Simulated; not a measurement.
# DyCl2, PBE +U with spin-orbit coupling: a self-consistent calculation at fixed positions

Program: an electronic-structure code (development build), plane waves with its own PAW datasets. The cell is a known structure type with other elements put in, at an estimated volume. It was generated, and needn't be a real material.

## Input

Lengths are in Å, energies in eV and positions fractional. Keys for the starting density, mixing and convergence are left out.

```yaml
crystal:
  lattice:
    - [0.0, 3.30708772, 3.30708772]
    - [3.30708772, 0.0, 3.30708772]
    - [3.30708772, 3.30708772, 0.0]
  atoms:
    - { symbol: Dy, position: [0.0, 0.0, 0.0] }
    - { symbol: Cl, position: [0.25, 0.25, 0.25] }
    - { symbol: Cl, position: [0.75, 0.75, 0.75] }
kpoints:
  mp_grid: { grid: [5, 5, 5], shift: [0.0, 0.0, 0.0] }
magnetization:
  noncollinear: true
  spin_orbit: true
scf:
  occupations: { method: fermi_dirac, width: 0.0266 }
hamiltonian:
  pseudopotentials: { kind: paw_fr }
  xc: pbe
  hubbard:
    projectors: all-electron-ortho-atomic
    sites: [{ species: Dy, l: f, u_eff: 2.83 }]
basis:
  ecutwfc: 420
```

## Result

- Free energy: -12779.8610 eV per cell, -4259.9537 eV per atom (its zero depends on the PAW datasets)
- Energy extrapolated to zero smearing: -12779.8610 eV per cell
- Valence electrons: 34
- k-points at the start of the run: 10
- Spin: spinor wavefunctions, with every site's spin moment under 0.01 μB

Electrons near each atom are the smooth valence density's integral over a sphere (radii in Å: Dy 1.40, Cl 1.28). The spheres may overlap, only waves up to 11 Å⁻¹ are summed, and the values aren't ionic charges.

| Atom | Electrons |
|---|---|
| Dy 1 | 17.93 |
| Cl 2 | 6.31 |
| Cl 3 | 6.31 |

Eigenvalues of the Hubbard occupation matrices (spin and orbital together):

- Dy 1 4f: 0.00 0.00 0.01 0.01 0.99 0.99 0.99 0.99 1.00 1.00 1.00 1.00 1.00 1.00

Long-wave Fourier components of the smooth valence density, as the integral over the cell of the density times exp(-iG·r), in electrons:

| h k l | d, Å | Re | Im |
|---|---|---|---|
| 0 1 0 | 3.819 | 14.7 | 0.00 |
| 1 0 0 | 3.819 | 14.7 | 0.00 |
| 1 1 1 | 3.819 | 14.7 | 0.00 |
| 0 0 1 | 3.819 | 14.7 | 0.00 |
| 0 1 1 | 3.307 | 5.56 | 0.00 |
| 1 0 1 | 3.307 | 5.56 | 0.00 |
| 1 1 0 | 3.307 | 5.56 | 0.00 |
| 0 1 -1 | 2.338 | 14.9 | 0.00 |
| 1 0 -1 | 2.338 | 14.9 | 0.00 |
| 1 1 2 | 2.338 | 14.9 | 0.00 |
| 1 2 1 | 2.338 | 14.9 | 0.00 |
| 1 -1 0 | 2.338 | 14.9 | 0.00 |
| 2 1 1 | 2.338 | 14.9 | 0.00 |
| 1 2 2 | 1.994 | 8.77 | 0.00 |

A later search on this cell and these settings reached a state 920 meV per atom lower, so the state above isn't the ground state. An open f shell has many self-consistent states, and a run often ends in a higher one.
